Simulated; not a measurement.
# K2Tm2S3, r2SCAN: a self-consistent calculation at fixed positions

Program: an electronic-structure code (development build), plane waves with its own PAW datasets. The cell is a crystal's, with a point defect. It was generated, and needn't be a real material.

## Input

Lengths are in Å, energies in eV and positions fractional. Keys for the starting density, mixing and convergence are left out.

```yaml
crystal:
  lattice:
    - [6.070316, 3.48571, 0.03968]
    - [-2.041777, 3.517473, 0.025046]
    - [2.036837, 1.222592, 7.445167]
  atoms:
    - { symbol: K, position: [0.001224, 0.985439, 0.006489] }
    - { symbol: K, position: [0.5217, 0.482654, 0.98753] }
    - { symbol: Tm, position: [0.006589, 0.503229, 0.487512] }
    - { symbol: Tm, position: [0.493951, 0.005382, 0.503605] }
    - { symbol: S, position: [0.259409, 0.544861, 0.707173] }
    - { symbol: S, position: [0.763236, 0.995361, 0.706575] }
    - { symbol: S, position: [0.725762, 0.494673, 0.30131] }
kpoints:
  mp_grid: { grid: [3, 5, 3], shift: [0.0, 0.0, 0.5] }
magnetization:
  spin_polarized: false
scf:
  occupations: { method: fermi_dirac, width: 0.0632 }
  lower_state_search: standard
hamiltonian:
  pseudopotentials: { kind: paw }
  xc: r2scan
basis:
  ecutwfc: 500
```

## Result

- Free energy: -31658.0043 eV per cell, -4522.5720 eV per atom (its zero depends on the PAW datasets)
- Energy extrapolated to zero smearing: -31657.8249 eV per cell
- Valence electrons: 82
- k-points at the start of the run: 23
- Spin: not polarised

Electrons near each atom are the smooth valence density's integral over a sphere (radii in Å: K 1.40, Tm 1.40, S 1.32). The spheres may overlap, only waves up to 11 Å⁻¹ are summed, and the values aren't ionic charges.

| Atom | Electrons |
|---|---|
| K 1 | 7.85 |
| K 2 | 7.85 |
| Tm 3 | 20.75 |
| Tm 4 | 20.79 |
| S 5 | 5.37 |
| S 6 | 5.34 |
| S 7 | 5.38 |

Long-wave Fourier components of the smooth valence density, as its integral over the cell times exp(-iG·r), in electrons:

| h k l | d, Å | Re | Im |
|---|---|---|---|
| 0 0 1 | 7.431 | -31.1 | 4.55 |
| 1 0 0 | 6.657 | -0.59 | 4.66 |
| 1 0 1 | 5.958 | 5.14 | -1.10 |
| 1 0 -1 | 4.336 | -3.61 | 2.91 |
| 0 1 0 | 4.067 | -3.93 | 0.77 |
| 1 0 2 | 3.780 | -1.95 | -1.84 |
| 0 0 2 | 3.716 | 37.3 | 0.79 |
| 0 1 1 | 3.586 | 0.01 | 4.40 |
| 0 1 -1 | 3.549 | 2.10 | -4.62 |
| 1 -1 0 | 3.483 | -22.7 | 0.51 |
| 2 0 1 | 3.463 | -21.7 | -5.54 |
| 1 1 0 | 3.458 | -20.6 | 4.51 |
| 1 1 1 | 3.363 | 35.0 | 0.45 |
| 1 -1 1 | 3.355 | 35.2 | -1.32 |

This state isn't known to be the ground state.
